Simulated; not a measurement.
# SrSnHGa, a composed functional: a self-consistent calculation at fixed positions

Program: an electronic-structure code (development build), plane waves with its own PAW datasets. The cell is strained, with displaced atoms. It was generated, and needn't be a real material.

## Input

Lengths are in Å, energies in eV and positions fractional. Keys for the starting density, mixing and convergence are left out.

```yaml
crystal:
  lattice:
    - [4.554052, 0.034459, 0.067038]
    - [-2.247184, 3.855386, 0.016562]
    - [0.07763, 0.066965, 5.24793]
  atoms:
    - { symbol: Sr, position: [0.961076, 0.000385, 0.997052] }
    - { symbol: Sn, position: [0.339378, 0.675789, 0.429952] }
    - { symbol: H, position: [0.643017, 0.308444, 0.902706] }
    - { symbol: Ga, position: [0.689422, 0.337509, 0.630725] }
kpoints:
  mp_grid: { grid: [3, 3, 2], shift: [0, 0, 0] }
magnetization:
  spin_polarized: false
scf:
  occupations: { method: fermi_dirac }
hamiltonian:
  pseudopotentials: { kind: paw }
  xc: { exchange: pbesol, correlation: pbesol, exx: { coeff: 0.206 } }
basis:
  ecutwfc: 420
```

## Result

The hybrid ran on the mesh above. Its free energy and density were then corrected to a 5×5×4 mesh, by adding the change that a PBEsol run showed between the two meshes.

- Free energy: -13246.3340 eV per cell, -3311.5835 eV per atom (its zero depends on the PAW datasets)
- Valence electrons: 38
- k-points at the start of the run: 10
- Spin: not polarised

Electrons near each atom are the smooth valence density's integral over a sphere (radii in Å: Sr 1.40, Sn 1.40, H 0.66, Ga 1.40). The spheres may overlap, only waves up to 11 Å⁻¹ are summed, and the values aren't ionic charges.

| Atom | Electrons |
|---|---|
| Sr 1 | 7.99 |
| Sn 2 | 12.28 |
| H 3 | 0.76 |
| Ga 4 | 12.30 |

Long-wave Fourier components of the smooth valence density, as its integral over the cell times exp(-iG·r), in electrons:

| h k l | d, Å | Re | Im |
|---|---|---|---|
| 0 0 1 | 5.245 | -10.1 | 4.05 |
| 1 0 0 | 3.950 | -3.94 | 3.20 |
| 1 -1 0 | 3.899 | -5.96 | 1.06 |
| 0 1 0 | 3.871 | -4.23 | -0.65 |
| 1 0 1 | 3.215 | 1.07 | 1.57 |
| 0 1 1 | 3.153 | 20.9 | -3.97 |
| 1 -1 1 | 3.148 | 21.0 | -3.10 |
| 1 -1 -1 | 3.111 | 3.15 | 1.55 |
| 1 0 -1 | 3.099 | 20.3 | 2.89 |
| 0 1 -1 | 3.078 | 1.83 | 0.05 |
| 0 0 2 | 2.623 | 7.99 | -2.15 |
| 2 -1 0 | 2.276 | 16.7 | -0.56 |
| 1 1 0 | 2.260 | 16.9 | -0.96 |
| 1 -2 0 | 2.231 | 16.8 | 0.41 |

This state isn't known to be the ground state.
